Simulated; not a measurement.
# ReO6Sr2Be, a composed functional: a self-consistent calculation at fixed positions

Program: an electronic-structure code (development build), plane waves with its own PAW datasets. The cell is a known structure type with other elements put in, at an estimated volume. It was generated, and needn't be a real material.

## Input

Lengths are in Å, energies in eV and positions fractional. Keys for the starting density, mixing and convergence are left out.

```yaml
crystal:
  lattice:
    - [0.0, 5.496817, 0.0]
    - [5.496817, 0.0, 0.0]
    - [2.748408, 2.748408, -3.944041]
  atoms:
    - { symbol: Re, position: [0.5, 0.5, 0.0] }
    - { symbol: O, position: [0.257, 0.257, 0.486] }
    - { symbol: O, position: [0.743, 0.743, 0.514] }
    - { symbol: O, position: [0.2238, 0.2934, 0.0] }
    - { symbol: O, position: [0.2934, 0.7762, 0.0] }
    - { symbol: O, position: [0.7762, 0.7066, 0.0] }
    - { symbol: O, position: [0.7066, 0.2238, 0.0] }
    - { symbol: Sr, position: [0.75, 0.25, 0.5] }
    - { symbol: Sr, position: [0.25, 0.75, 0.5] }
    - { symbol: Be, position: [0.0, 0.0, 0.0] }
kpoints:
  mp_grid: { grid: [2, 2, 3], shift: [0, 0, 0] }
magnetization:
  spin_polarized: false
scf:
  occupations: { method: fermi_dirac, width: 0.0142 }
hamiltonian:
  pseudopotentials: { kind: paw }
  xc:
    exchange: pbe
    correlation: pbe
    exx: { coeff: 0.144, omega: 0.319 }
basis:
  ecutwfc: 420
```

## Result

The hybrid ran on the mesh above. Its free energy and density were then corrected to a 4×4×5 mesh, by adding the change that a PBE run showed between the two meshes.

- Free energy: -21463.7913 eV per cell, -2146.3791 eV per atom (its zero depends on the PAW datasets)
- Valence electrons: 73
- k-points at the start of the run: 8
- Spin: not polarised

Electrons near each atom are the smooth valence density's integral over a sphere (radii in Å: Re 1.40, O 0.95, Sr 1.40, Be 1.31). The spheres may overlap, only waves up to 11 Å⁻¹ are summed, and the values aren't ionic charges.

| Atom | Electrons |
|---|---|
| Re 1 | 14.87 |
| O 2 | 5.75 |
| O 3 | 5.75 |
| O 4 | 5.76 |
| O 5 | 5.76 |
| O 6 | 5.76 |
| O 7 | 5.76 |
| Sr 8 | 8.06 |
| Sr 9 | 8.06 |
| Be 10 | 1.75 |

Long-wave Fourier components of the smooth valence density, as its integral over the cell times exp(-iG·r), in electrons:

| h k l | d, Å | Re | Im |
|---|---|---|---|
| 0 1 0 | 4.510 | -11.6 | 0.00 |
| 0 1 1 | 4.510 | -11.6 | 0.00 |
| 1 0 0 | 4.510 | -11.6 | 0.00 |
| 1 0 1 | 4.510 | -11.6 | 0.00 |
| 0 0 1 | 3.944 | 8.97 | 0.00 |
| 1 -1 0 | 3.887 | 7.96 | 0.00 |
| 1 1 1 | 3.887 | 7.96 | 0.00 |
| 1 1 0 | 2.768 | 6.65 | 0.00 |
| 1 1 2 | 2.768 | 6.65 | 0.00 |
| 1 -1 1 | 2.768 | 6.65 | 0.00 |
| 1 -1 -1 | 2.768 | 6.65 | 0.00 |
| 0 2 1 | 2.748 | 9.01 | 0.00 |
| 2 0 1 | 2.748 | 9.01 | 0.00 |
| 0 1 2 | 2.372 | -5.67 | 0.00 |

This state isn't known to be the ground state.
